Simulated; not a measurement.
# GeOMg3, a composed functional: a self-consistent calculation at fixed positions

Program: an electronic-structure code (development build), plane waves with its own PAW datasets. The system is an isolated atom, molecule or cluster in a periodic box.

## Input

Lengths are in Å, energies in eV and positions fractional. Keys for the starting density, mixing and convergence are left out.

```yaml
crystal:
  lattice:
    - [13.845342, 0.0, 0.0]
    - [0.0, 13.77501, 0.0]
    - [0.0, 0.0, 14.3335]
  atoms:
    - { symbol: Ge, position: [0.602239086, 0.511082994, 0.384214318] }
    - { symbol: O, position: [0.521440739, 0.514115952, 0.472691821] }
    - { symbol: Mg, position: [0.397760914, 0.600208201, 0.477909513] }
    - { symbol: Mg, position: [0.430020295, 0.399791799, 0.493084771] }
    - { symbol: Mg, position: [0.54369543, 0.527690538, 0.615785682] }
kpoints:
  mp_grid: { grid: [1, 1, 1], shift: [0.0, 0.0, 0.0] }
magnetization:
  spin_polarized: false
scf:
  occupations: { method: fermi_dirac, width: 0.0244 }
  lower_state_search: "off"
hamiltonian:
  pseudopotentials: { kind: paw }
  xc: { exchange: { slater: 0.55, b88: 0.45 }, correlation: lda }
basis:
  ecutwfc: 420
```

## Result

- Free energy: -10585.4623 eV per cell, -2117.0925 eV per atom (its zero depends on the PAW datasets)
- Energy extrapolated to zero smearing: -10585.4215 eV per cell
- Valence electrons: 50
- k-points at the start of the run: 1
- Spin: not polarised

Electrons near each atom are the smooth valence density's integral over a sphere (radii in Å: Ge 1.40, O 0.95, Mg 1.40). The spheres may overlap, only waves up to 11 Å⁻¹ are summed, and the values aren't ionic charges.

| Atom | Electrons |
|---|---|
| Ge 1 | 13.25 |
| O 2 | 5.87 |
| Mg 3 | 8.90 |
| Mg 4 | 8.92 |
| Mg 5 | 8.90 |

Long-wave Fourier components of the smooth valence density, as its integral over the cell times exp(-iG·r), in electrons:

| h k l | d, Å | Re | Im |
|---|---|---|---|
| 0 0 1 | 14.334 | -42.7 | -5.30 |
| 1 0 0 | 13.845 | -42.7 | 1.54 |
| 0 1 0 | 13.775 | -44.8 | 3.13 |
| 1 0 1 | 9.958 | 39.4 | 4.46 |
| 1 0 -1 | 9.958 | 33.9 | -2.22 |
| 0 1 1 | 9.932 | 38.0 | 2.57 |
| 0 1 -1 | 9.932 | 37.8 | -7.31 |
| 1 1 0 | 9.765 | 38.4 | -5.56 |
| 1 -1 0 | 9.765 | 38.5 | -1.12 |
| 1 1 1 | 8.070 | -35.6 | -1.09 |
| 1 1 -1 | 8.070 | -30.0 | 5.62 |
| 1 -1 1 | 8.070 | -35.5 | -3.68 |
| 1 -1 -1 | 8.070 | -29.6 | 1.96 |
| 0 0 2 | 7.167 | 25.7 | 8.86 |

This state isn't known to be the ground state.
